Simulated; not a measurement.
# Co3B2Ce, PBE: a self-consistent calculation at fixed positions

Program: an electronic-structure code (development build), plane waves with its own PAW datasets. The cell is strained, with displaced atoms. It was generated, and needn't be a real material.

## Input

Lengths are in Å, energies in eV and positions fractional. Keys for the starting density, mixing and convergence are left out.

```yaml
crystal:
  lattice:
    - [5.13465288, 0.01815443, -0.06365388]
    - [-2.55160426, 4.37978875, 0.03124106]
    - [-0.03820994, -0.0004061, 2.96486047]
  atoms:
    - { symbol: Co, position: [0.50852456, 0.99631718, 0.48403672] }
    - { symbol: Co, position: [0.50822788, 0.51477039, 0.53011081] }
    - { symbol: Co, position: [0.01497308, 0.51769333, 0.48047451] }
    - { symbol: B, position: [0.34252429, 0.66749088, 0.99859872] }
    - { symbol: B, position: [0.66746001, 0.34587127, 0.98390337] }
    - { symbol: Ce, position: [0.99999429, 0.00261901, 0.04298303] }
kpoints:
  mp_grid: { grid: [4, 4, 6], shift: [0.0, 0.0, 0.5] }
magnetization:
  spin_polarized: false
scf:
  occupations: { method: methfessel_paxton, width: 0.0655 }
  lower_state_search: "off"
hamiltonian:
  pseudopotentials: { kind: paw }
  xc: pbe
basis:
  ecutwfc: 420
```

## Result

- Free energy: -22268.5125 eV per cell, -3711.4187 eV per atom (its zero depends on the PAW datasets)
- Energy extrapolated to zero smearing: -22268.5117 eV per cell
- Valence electrons: 69
- k-points at the start of the run: 48
- Spin: not polarised

Electrons near each atom are the smooth valence density's integral over a sphere (radii in Å: Co 1.39, B 1.15, Ce 1.40). The spheres may overlap, only waves up to 11 Å⁻¹ are summed, and the values aren't ionic charges.

| Atom | Electrons |
|---|---|
| Co 1 | 17.34 |
| Co 2 | 17.48 |
| Co 3 | 17.33 |
| B 4 | 3.10 |
| B 5 | 2.99 |
| Ce 6 | 9.57 |

Long-wave Fourier components of the smooth valence density, as its integral over the cell times exp(-iG·r), in electrons:

| h k l | d, Å | Re | Im |
|---|---|---|---|
| 1 0 0 | 4.445 | -9.38 | 0.24 |
| 1 -1 0 | 4.418 | -8.99 | 1.59 |
| 0 1 0 | 4.389 | -9.25 | 3.31 |
| 0 0 1 | 2.964 | -30.2 | -1.47 |
| 2 -1 0 | 2.567 | -6.35 | -0.46 |
| 1 1 0 | 2.550 | -6.16 | 0.85 |
| 1 -2 0 | 2.534 | -6.28 | 1.29 |
| 1 0 -1 | 2.491 | 13.4 | 3.18 |
| 1 -1 -1 | 2.486 | 13.4 | -4.88 |
| 0 1 -1 | 2.457 | 12.7 | 0.23 |
| 0 1 1 | 2.456 | 12.8 | -5.25 |
| 1 0 1 | 2.442 | 12.6 | -3.31 |
| 1 -1 1 | 2.437 | 13.2 | 2.72 |
| 2 0 0 | 2.223 | 32.4 | -4.07 |

This state isn't known to be the ground state.
